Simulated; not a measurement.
# I6As2, PBE with spin-orbit coupling: a self-consistent calculation at fixed positions

Program: an electronic-structure code (development build), plane waves with its own PAW datasets. The cell is a crystal's, with a point defect. It was generated, and needn't be a real material.

## Input

Lengths are in Å, energies in eV and positions fractional. Keys for the starting density, mixing and convergence are left out.

```yaml
crystal:
  lattice:
    - [3.132255, -2.482249, -6.128312]
    - [0.099265, 3.965539, -6.060451]
    - [5.079416, 6.511325, -0.026942]
  atoms:
    - { symbol: I, position: [0.230184, 0.576692, 0.605955] }
    - { symbol: As, position: [0.796709, 0.387007, 0.402372] }
    - { symbol: I, position: [0.421946, 0.785401, 0.260584] }
    - { symbol: As, position: [0.748248, 0.181614, 0.248792] }
    - { symbol: I, position: [0.075819, 0.50015, 0.259021] }
    - { symbol: I, position: [0.547142, 0.183148, 0.757135] }
    - { symbol: I, position: [0.278334, 0.78809, 0.751714] }
    - { symbol: I, position: [0.926267, 0.526449, 0.74685] }
kpoints:
  mp_grid: { grid: [3, 4, 3], shift: [0.0, 0.5, 0.5] }
magnetization:
  noncollinear: true
  spin_orbit: true
scf:
  occupations: { method: fermi_dirac }
hamiltonian:
  pseudopotentials: { kind: paw_fr }
  xc: pbe
total_charge: 2
basis:
  ecutwfc: 420
```

## Result

- Free energy: -54812.1477 eV per cell, -6851.5185 eV per atom (its zero depends on the PAW datasets)
- Energy extrapolated to zero smearing: -54812.0337 eV per cell
- Valence electrons: 130
- k-points at the start of the run: 18
- Spin: spinor wavefunctions, with every site's spin moment under 0.01 μB

Electrons near each atom are the smooth valence density's integral over a sphere (radii in Å: I 1.40, As 1.40). The spheres may overlap, only waves up to 11 Å⁻¹ are summed, and the values aren't ionic charges.

| Atom | Electrons |
|---|---|
| I 1 | 15.37 |
| As 2 | 13.90 |
| I 3 | 15.02 |
| As 4 | 13.52 |
| I 5 | 14.93 |
| I 6 | 15.28 |
| I 7 | 15.06 |
| I 8 | 14.99 |

Long-wave Fourier components of the smooth valence density, as its integral over the cell times exp(-iG·r), in electrons:

| h k l | d, Å | Re | Im |
|---|---|---|---|
| 0 0 1 | 7.056 | -24.2 | 2.73 |
| 1 1 0 | 6.079 | 10.8 | 3.91 |
| 0 1 1 | 5.972 | 9.19 | -0.99 |
| 1 0 0 | 5.951 | 2.18 | -5.47 |
| 1 1 1 | 5.446 | -27.7 | -4.50 |
| 1 0 -1 | 5.433 | -24.0 | 5.84 |
| 0 1 0 | 5.282 | -32.3 | 3.18 |
| 0 1 2 | 4.068 | 15.3 | -3.45 |
| 1 1 -1 | 4.062 | 11.7 | 5.80 |
| 1 0 1 | 3.991 | 12.5 | -2.77 |
| 2 1 0 | 3.657 | -14.4 | -2.39 |
| 1 2 1 | 3.620 | -7.20 | 1.44 |
| 1 -1 -1 | 3.561 | -11.9 | -4.48 |
| 1 0 -2 | 3.542 | 23.0 | 3.24 |

A later search on this cell and these settings reached a state 29 meV per atom lower, so the state above isn't the ground state.
